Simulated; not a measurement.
# Te10Hf2, PBE with spin-orbit coupling: a self-consistent calculation at fixed positions

Program: an electronic-structure code (development build), plane waves with its own PAW datasets. The cell is strained, with displaced atoms. It was generated, and needn't be a real material.

## Input

Lengths are in Å, energies in eV and positions fractional. Keys for the starting density, mixing and convergence are left out.

```yaml
crystal:
  lattice:
    - [3.773527, 0.065282, 0.064143]
    - [1.767741, -7.092164, 0.086546]
    - [-0.221593, 0.10322, -14.319567]
  atoms:
    - { symbol: Te, position: [0.667126, 0.675814, 0.746326] }
    - { symbol: Te, position: [0.319027, 0.327354, 0.251947] }
    - { symbol: Te, position: [0.212586, 0.576201, 0.564794] }
    - { symbol: Te, position: [0.789452, 0.420663, 0.072522] }
    - { symbol: Te, position: [0.805135, 0.403818, 0.428375] }
    - { symbol: Te, position: [0.192117, 0.570105, 0.92859] }
    - { symbol: Hf, position: [0.327727, 0.385792, 0.752078] }
    - { symbol: Hf, position: [0.68884, 0.636139, 0.252256] }
    - { symbol: Te, position: [0.929522, 0.144161, 0.845886] }
    - { symbol: Te, position: [0.077484, 0.855892, 0.353623] }
    - { symbol: Te, position: [0.056493, 0.860729, 0.14588] }
    - { symbol: Te, position: [0.910707, 0.14545, 0.648367] }
kpoints:
  mp_grid: { grid: [5, 3, 2], shift: [0.0, 0.5, 0.0] }
magnetization:
  noncollinear: true
  spin_orbit: true
scf:
  occupations: { method: fermi_dirac, width: 0.0746 }
hamiltonian:
  pseudopotentials: { kind: paw_fr }
  xc: pbe
basis:
  ecutwfc: 420
```

## Result

- Free energy: -101311.0901 eV per cell, -8442.5908 eV per atom (its zero depends on the PAW datasets)
- Energy extrapolated to zero smearing: -101311.0485 eV per cell
- Valence electrons: 212
- k-points at the start of the run: 16
- Spin: spinor wavefunctions, with every site's spin moment under 0.01 μB

Electrons near each atom are the smooth valence density's integral over a sphere (radii in Å: Te 1.40, Hf 1.40). The spheres may overlap, only waves up to 11 Å⁻¹ are summed, and the values aren't ionic charges.

| Atom | Electrons |
|---|---|
| Te 1 | 14.18 |
| Te 2 | 14.13 |
| Te 3 | 14.03 |
| Te 4 | 14.03 |
| Te 5 | 14.04 |
| Te 6 | 14.06 |
| Hf 7 | 24.09 |
| Hf 8 | 24.04 |
| Te 9 | 14.12 |
| Te 10 | 14.13 |
| Te 11 | 14.08 |
| Te 12 | 14.10 |

Long-wave Fourier components of the smooth valence density, as its integral over the cell times exp(-iG·r), in electrons:

| h k l | d, Å | Re | Im |
|---|---|---|---|
| 0 0 1 | 14.312 | -1.30 | -0.12 |
| 0 0 2 | 7.156 | -56.8 | 1.30 |
| 0 1 0 | 7.121 | -61.0 | -0.14 |
| 0 1 -1 | 6.416 | -32.3 | 2.30 |
| 0 1 1 | 6.336 | 31.4 | -1.81 |
| 0 1 -2 | 5.088 | 3.85 | -0.45 |
| 0 1 2 | 5.009 | 5.99 | -3.04 |
| 0 0 3 | 4.771 | -0.65 | -2.82 |
| 0 1 -3 | 3.993 | 17.9 | 1.83 |
| 0 1 3 | 3.935 | -17.5 | 1.29 |
| 1 0 0 | 3.676 | 25.3 | 2.02 |
| 1 1 0 | 3.614 | 22.2 | 2.75 |
| 1 0 -1 | 3.585 | -17.0 | 3.23 |
| 0 0 4 | 3.578 | 16.1 | -3.17 |

This state isn't known to be the ground state.
